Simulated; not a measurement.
# Ca2H2Ge2, a composed functional: a self-consistent calculation at fixed positions

Program: an electronic-structure code (development build), plane waves with its own PAW datasets. The cell is a known structure type with other elements put in, at an estimated volume. It was generated, and needn't be a real material.

## Input

Lengths are in Å, energies in eV and positions fractional. Keys for the starting density, mixing and convergence are left out.

```yaml
crystal:
  lattice:
    - [3.619758, 0.0, 0.0]
    - [0.0, 3.619758, 0.0]
    - [0.0, 0.0, 6.449016]
  atoms:
    - { symbol: Ca, position: [0.0, 0.5, 0.146] }
    - { symbol: Ca, position: [0.5, 0.0, 0.854] }
    - { symbol: H, position: [0.0, 0.0, 0.0] }
    - { symbol: H, position: [0.5, 0.5, 0.0] }
    - { symbol: Ge, position: [0.0, 0.5, 0.695] }
    - { symbol: Ge, position: [0.5, 0.0, 0.305] }
kpoints:
  mp_grid: { grid: [5, 5, 3], shift: [0.5, 0.5, 0.0] }
magnetization:
  spin_polarized: false
scf:
  occupations: { method: fermi_dirac }
  lower_state_search: "off"
hamiltonian:
  pseudopotentials: { kind: paw }
  xc: { exchange: { rpw86: 0.63, pbe: 0.37 }, correlation: lda }
basis:
  ecutwfc: 420
```

## Result

- Free energy: -12431.6824 eV per cell, -2071.9471 eV per atom (its zero depends on the PAW datasets)
- Energy extrapolated to zero smearing: -12431.5953 eV per cell
- Valence electrons: 50
- k-points at the start of the run: 12
- Spin: not polarised

Electrons near each atom are the smooth valence density's integral over a sphere (radii in Å: Ca 1.40, H 0.66, Ge 1.40). The spheres may overlap, only waves up to 11 Å⁻¹ are summed, and the values aren't ionic charges.

| Atom | Electrons |
|---|---|
| Ca 1 | 8.99 |
| Ca 2 | 8.99 |
| H 3 | 0.77 |
| H 4 | 0.77 |
| Ge 5 | 12.84 |
| Ge 6 | 12.84 |

Long-wave Fourier components of the smooth valence density, as its integral over the cell times exp(-iG·r), in electrons:

| h k l | d, Å | Re | Im |
|---|---|---|---|
| 0 0 1 | 6.449 | 3.71 | 0.00 |
| 0 0 2 | 3.224 | -17.1 | 0.00 |
| 0 1 1 | 3.156 | 0.00 | -9.33 |
| 0 1 -1 | 3.156 | 0.00 | 9.33 |
| 1 0 1 | 3.156 | 0.00 | 9.33 |
| 1 0 -1 | 3.156 | 0.00 | -9.33 |
| 1 1 0 | 2.560 | -25.8 | 0.00 |
| 1 -1 0 | 2.560 | -25.8 | 0.00 |
| 0 1 2 | 2.408 | 0.00 | 19.6 |
| 0 1 -2 | 2.408 | 0.00 | -19.6 |
| 1 0 2 | 2.408 | 0.00 | -19.6 |
| 1 0 -2 | 2.408 | 0.00 | 19.6 |
| 1 1 1 | 2.379 | 1.37 | 0.00 |
| 1 1 -1 | 2.379 | 1.37 | 0.00 |

This state isn't known to be the ground state.
